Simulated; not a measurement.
# Se4Au2Cl2, PBE: a self-consistent calculation at fixed positions

Program: an electronic-structure code (development build), plane waves with its own PAW datasets. The cell is a known structure type with other elements put in, then strained and with its atoms displaced. It was generated, and needn't be a real material.

## Input

Lengths are in Å, energies in eV and positions fractional. Keys for the starting density, mixing and convergence are left out.

```yaml
crystal:
  lattice:
    - [3.905544, 0.034528, -0.019527]
    - [1.901809, -5.81466, -0.02305]
    - [0.042615, -0.019645, -8.679388]
  atoms:
    - { symbol: Se, position: [0.631059, 0.74133, 0.959836] }
    - { symbol: Se, position: [0.442331, 0.222602, 0.433315] }
    - { symbol: Se, position: [0.348021, 0.206828, 0.036077] }
    - { symbol: Se, position: [0.506692, 0.763243, 0.531508] }
    - { symbol: Au, position: [0.026569, 0.839793, 0.735893] }
    - { symbol: Au, position: [0.88378, 0.200292, 0.282212] }
    - { symbol: Cl, position: [0.871738, 0.273665, 0.751703] }
    - { symbol: Cl, position: [0.194289, 0.671405, 0.262512] }
kpoints:
  mp_grid: { grid: [5, 3, 2], shift: [0.0, 0.0, 0.5] }
magnetization:
  spin_polarized: false
scf:
  occupations: { method: gaussian, width: 0.1217 }
  lower_state_search: "off"
hamiltonian:
  pseudopotentials: { kind: paw }
  xc: pbe
basis:
  ecutwfc: 420
```

## Result

- Free energy: -50332.1524 eV per cell, -6291.5191 eV per atom (its zero depends on the PAW datasets)
- Energy extrapolated to zero smearing: -50332.1472 eV per cell
- Valence electrons: 116
- k-points at the start of the run: 15
- Spin: not polarised

Electrons near each atom are the smooth valence density's integral over a sphere (radii in Å: Se 1.40, Au 1.40, Cl 1.28). The spheres may overlap, only waves up to 11 Å⁻¹ are summed, and the values aren't ionic charges.

| Atom | Electrons |
|---|---|
| Se 1 | 14.63 |
| Se 2 | 15.21 |
| Se 3 | 14.58 |
| Se 4 | 14.69 |
| Au 5 | 17.73 |
| Au 6 | 18.01 |
| Cl 7 | 6.12 |
| Cl 8 | 6.08 |

Long-wave Fourier components of the smooth valence density, as its integral over the cell times exp(-iG·r), in electrons:

| h k l | d, Å | Re | Im |
|---|---|---|---|
| 0 0 1 | 8.679 | -4.83 | -2.44 |
| 0 1 0 | 5.831 | 16.8 | -1.69 |
| 0 1 1 | 4.851 | -33.6 | 4.34 |
| 0 1 -1 | 4.830 | 29.8 | -2.87 |
| 0 0 2 | 4.340 | 5.25 | 9.30 |
| 1 0 0 | 3.723 | -10.4 | 1.10 |
| 1 1 0 | 3.683 | -0.99 | -3.04 |
| 0 1 2 | 3.489 | 5.44 | 3.65 |
| 0 1 -2 | 3.474 | -12.2 | 4.71 |
| 1 0 1 | 3.431 | 1.74 | 7.49 |
| 1 0 -1 | 3.411 | 6.04 | -5.29 |
| 1 1 1 | 3.404 | -15.1 | -1.90 |
| 1 1 -1 | 3.377 | -14.2 | -1.90 |
| 0 2 0 | 2.916 | -59.2 | -6.60 |

This state isn't known to be the ground state.
